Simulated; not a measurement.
# ClI2NLi6, a composed functional: a self-consistent calculation at fixed positions

Program: an electronic-structure code (development build), plane waves with its own PAW datasets. The cell is a known structure type with other elements put in, at an estimated volume. It was generated, and needn't be a real material.

## Input

Lengths are in Å, energies in eV and positions fractional. Keys for the starting density, mixing and convergence are left out.

```yaml
crystal:
  lattice:
    - [0.0, 4.657468, 4.657468]
    - [4.657468, 0.0, 4.657468]
    - [4.657468, 4.657468, 0.0]
  atoms:
    - { symbol: Cl, position: [0.0, 0.0, 0.0] }
    - { symbol: I, position: [0.75, 0.75, 0.75] }
    - { symbol: I, position: [0.25, 0.25, 0.25] }
    - { symbol: "N", position: [0.5, 0.5, 0.5] }
    - { symbol: Li, position: [0.6834, 0.3166, 0.6834] }
    - { symbol: Li, position: [0.6834, 0.3166, 0.3166] }
    - { symbol: Li, position: [0.3166, 0.6834, 0.3166] }
    - { symbol: Li, position: [0.3166, 0.6834, 0.6834] }
    - { symbol: Li, position: [0.6834, 0.6834, 0.3166] }
    - { symbol: Li, position: [0.3166, 0.3166, 0.6834] }
kpoints:
  mp_grid: { grid: [2, 2, 2], shift: [0, 0, 0] }
magnetization:
  spin_polarized: false
scf:
  occupations: { method: fermi_dirac }
hamiltonian:
  pseudopotentials: { kind: paw }
  xc: { exchange: pbesol, correlation: pbesol, exx: { coeff: 0.373 } }
basis:
  ecutwfc: 420
```

## Result

The hybrid ran on the mesh above. Its free energy and density were then corrected to a 4×4×4 mesh, by adding the change that a PBEsol run showed between the two meshes.

- Free energy: -17627.4237 eV per cell, -1762.7424 eV per atom (its zero depends on the PAW datasets)
- Valence electrons: 64
- k-points at the start of the run: 3
- Spin: not polarised

Electrons near each atom are the smooth valence density's integral over a sphere (radii in Å: Cl 1.28, I 1.40, N 1.02, Li 1.40). The spheres may overlap, only waves up to 11 Å⁻¹ are summed, and the values aren't ionic charges.

| Atom | Electrons |
|---|---|
| Cl 1 | 6.19 |
| I 2 | 15.10 |
| I 3 | 15.10 |
| N 4 | 5.18 |
| Li 5 | 3.43 |
| Li 6 | 3.43 |
| Li 7 | 3.43 |
| Li 8 | 3.43 |
| Li 9 | 3.43 |
| Li 10 | 3.43 |

Long-wave Fourier components of the smooth valence density, as its integral over the cell times exp(-iG·r), in electrons:

| h k l | d, Å | Re | Im |
|---|---|---|---|
| 0 0 1 | 5.378 | -4.96 | 0.00 |
| 0 1 0 | 5.378 | -4.96 | 0.00 |
| 1 0 0 | 5.378 | -4.96 | 0.00 |
| 1 1 1 | 5.378 | -4.96 | 0.00 |
| 0 1 1 | 4.657 | -10.7 | 0.00 |
| 1 0 1 | 4.657 | -10.7 | 0.00 |
| 1 1 0 | 4.657 | -10.7 | 0.00 |
| 1 2 1 | 3.293 | 28.8 | 0.00 |
| 2 1 1 | 3.293 | 28.8 | 0.00 |
| 0 1 -1 | 3.293 | 28.8 | 0.00 |
| 1 0 -1 | 3.293 | 28.8 | 0.00 |
| 1 1 2 | 3.293 | 28.8 | 0.00 |
| 1 -1 0 | 3.293 | 28.8 | 0.00 |
| 0 1 2 | 2.809 | 0.10 | 0.00 |

This state isn't known to be the ground state.
